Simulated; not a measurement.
# Te2Zn4Cl4O6, a composed functional: a self-consistent calculation at fixed positions

Program: an electronic-structure code (development build), plane waves with its own PAW datasets. The cell is a known structure type with other elements put in, then strained and with its atoms displaced. It was generated, and needn't be a real material.

## Input

Lengths are in Å, energies in eV and positions fractional. Keys for the starting density, mixing and convergence are left out.

```yaml
crystal:
  lattice:
    - [6.133989, -0.0096, -0.005707]
    - [0.788926, 6.312072, -0.021944]
    - [2.777175, 2.535661, 6.650425]
  atoms:
    - { symbol: Te, position: [0.233743, 0.247261, 0.755477] }
    - { symbol: Te, position: [0.773777, 0.761841, 0.243936] }
    - { symbol: Zn, position: [0.719748, 0.555614, 0.730816] }
    - { symbol: Zn, position: [0.281085, 0.444928, 0.261593] }
    - { symbol: Zn, position: [0.276166, 0.827717, 0.53386] }
    - { symbol: Zn, position: [0.720315, 0.17602, 0.467232] }
    - { symbol: Cl, position: [0.139985, 0.085247, 0.243654] }
    - { symbol: Cl, position: [0.840737, 0.926009, 0.75252] }
    - { symbol: Cl, position: [0.696343, 0.307746, 0.082412] }
    - { symbol: Cl, position: [0.303416, 0.697373, 0.913571] }
    - { symbol: O, position: [0.518411, 0.339, 0.700684] }
    - { symbol: O, position: [0.484126, 0.66821, 0.299169] }
    - { symbol: O, position: [0.329872, 0.164686, 0.534732] }
    - { symbol: O, position: [0.667113, 0.832559, 0.462759] }
    - { symbol: O, position: [0.086163, 0.505134, 0.648865] }
    - { symbol: O, position: [0.903411, 0.492678, 0.359499] }
kpoints:
  mp_grid: { grid: [3, 3, 3], shift: [0.0, 0.0, 0.5] }
magnetization:
  spin_polarized: false
scf:
  occupations: { method: cold, width: 0.0229 }
  lower_state_search: "off"
hamiltonian:
  pseudopotentials: { kind: paw }
  xc:
    exchange: { pbe: { weight: 1.0, kappa: 0.563, mu: 0.2732 } }
    correlation: pbe
basis:
  ecutwfc: 420
```

## Result

- Free energy: -35140.0719 eV per cell, -2196.2545 eV per atom (its zero depends on the PAW datasets)
- Energy extrapolated to zero smearing: -35140.0719 eV per cell
- Valence electrons: 144
- k-points at the start of the run: 14
- Spin: not polarised

Electrons near each atom are the smooth valence density's integral over a sphere (radii in Å: Te 1.40, Zn 1.40, Cl 1.28, O 0.95). The spheres may overlap, only waves up to 11 Å⁻¹ are summed, and the values aren't ionic charges.

| Atom | Electrons |
|---|---|
| Te 1 | 15.25 |
| Te 2 | 15.29 |
| Zn 3 | 11.08 |
| Zn 4 | 11.00 |
| Zn 5 | 10.97 |
| Zn 6 | 11.03 |
| Cl 7 | 6.22 |
| Cl 8 | 6.22 |
| Cl 9 | 6.22 |
| Cl 10 | 6.22 |
| O 11 | 5.83 |
| O 12 | 5.79 |
| O 13 | 5.77 |
| O 14 | 5.83 |
| O 15 | 5.76 |
| O 16 | 5.75 |

Long-wave Fourier components of the smooth valence density, as its integral over the cell times exp(-iG·r), in electrons:

| h k l | d, Å | Re | Im |
|---|---|---|---|
| 0 0 1 | 6.662 | -32.9 | 0.25 |
| 0 1 0 | 5.906 | -13.9 | -0.31 |
| 1 0 0 | 5.717 | -8.58 | 0.66 |
| 0 1 1 | 5.485 | 7.63 | -0.86 |
| 1 0 1 | 5.339 | 15.4 | -1.43 |
| 1 1 1 | 4.632 | 9.61 | 0.45 |
| 1 -1 0 | 4.136 | 16.3 | 0.26 |
| 1 1 0 | 4.079 | -11.7 | 0.32 |
| 0 1 -1 | 3.802 | -19.4 | 0.58 |
| 1 0 -1 | 3.748 | -5.53 | -0.13 |
| 1 1 2 | 3.576 | 29.8 | -1.53 |
| 1 -1 1 | 3.516 | 25.3 | 0.12 |
| 1 -1 -1 | 3.513 | -4.64 | 1.49 |
| 0 1 2 | 3.474 | 19.1 | 0.45 |

This state isn't known to be the ground state.
